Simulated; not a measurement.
# Cr4Sm2Ge4, PBE +U: a self-consistent calculation at fixed positions

Program: an electronic-structure code (development build), plane waves with its own PAW datasets. The cell is a known structure type with other elements put in, at an estimated volume. It was generated, and needn't be a real material.

## Input

Lengths are in Å, energies in eV and positions fractional. Keys for the starting density, mixing and convergence are left out.

```yaml
crystal:
  lattice:
    - [4.21418474, 0.0, 0.0]
    - [-2.10709237, 3.64959557, 0.0]
    - [0.0, 0.0, 13.40232287]
  atoms:
    - { symbol: Cr, position: [0.3333, 0.6667, 0.32075] }
    - { symbol: Cr, position: [0.3333, 0.6667, 0.82075] }
    - { symbol: Cr, position: [0.6667, 0.3333, 0.17925] }
    - { symbol: Cr, position: [0.6667, 0.3333, 0.67925] }
    - { symbol: Sm, position: [0.0, 0.0, 0.0] }
    - { symbol: Sm, position: [0.0, 0.0, 0.5] }
    - { symbol: Ge, position: [0.3333, 0.6667, 0.125685] }
    - { symbol: Ge, position: [0.3333, 0.6667, 0.625685] }
    - { symbol: Ge, position: [0.6667, 0.3333, 0.374315] }
    - { symbol: Ge, position: [0.6667, 0.3333, 0.874315] }
kpoints:
  mp_grid: { grid: [5, 5, 2], shift: [0.0, 0.0, 0.5] }
magnetization:
  spin_polarized: true
scf:
  occupations: { method: fermi_dirac, width: 0.0119 }
hamiltonian:
  pseudopotentials: { kind: paw }
  xc: pbe
  hubbard:
    projectors: all-electron-ortho-atomic
    sites: [{ species: Sm, l: f, u_eff: 3.93 }]
basis:
  ecutwfc: 420
```

## Result

- Free energy: -47177.9958 eV per cell, -4717.7996 eV per atom (its zero depends on the PAW datasets)
- Energy extrapolated to zero smearing: -47177.9931 eV per cell
- Valence electrons: 144
- k-points at the start of the run: 25 (the crystal's symmetry wasn't imposed)
- Spin: collinear
- Total spin moment of the cell: about -23.9 μB

Electrons near each atom are the smooth valence density's integral over a sphere (radii in Å: Cr 1.40, Sm 1.40, Ge 1.40). The spheres may overlap, only waves up to 11 Å⁻¹ are summed, and the values aren't ionic charges. The spin moments are the program's own, from other spheres that don't overlap.

| Atom | Electrons | Spin moment, μB |
|---|---|---|
| Cr 1 | 13.20 | -3.00 |
| Cr 2 | 13.20 | -3.00 |
| Cr 3 | 13.20 | -3.00 |
| Cr 4 | 13.20 | -3.00 |
| Sm 5 | 13.80 | -5.49 |
| Sm 6 | 13.80 | -5.49 |
| Ge 7 | 13.28 | 0.19 |
| Ge 8 | 13.28 | 0.19 |
| Ge 9 | 13.28 | 0.19 |
| Ge 10 | 13.28 | 0.19 |

Long-wave Fourier components of the smooth valence density, as its integral over the cell times exp(-iG·r), in electrons:

| h k l | d, Å | Re | Im |
|---|---|---|---|
| 0 0 2 | 6.701 | -4.97 | 0.00 |
| 0 1 0 | 3.650 | -21.9 | 0.00 |
| 1 0 0 | 3.650 | -21.9 | 0.00 |
| 1 -1 0 | 3.650 | -21.9 | 0.00 |
| 0 0 4 | 3.351 | -30.3 | 0.00 |
| 0 1 2 | 3.205 | 39.6 | 0.00 |
| 0 1 -2 | 3.205 | 22.2 | 0.00 |
| 1 0 2 | 3.205 | 22.2 | 0.00 |
| 1 0 -2 | 3.205 | 39.6 | 0.00 |
| 1 -1 2 | 3.205 | 39.6 | 0.00 |
| 1 -1 -2 | 3.205 | 22.2 | 0.00 |
| 0 1 4 | 2.468 | 61.5 | 0.00 |
| 0 1 -4 | 2.468 | 7.70 | 0.00 |
| 1 0 4 | 2.468 | 7.70 | 0.00 |

A later search on this cell and these settings reached a state 5.4 meV per atom lower, so the state above isn't the ground state. An open f shell has many self-consistent states, and a run often ends in a higher one.
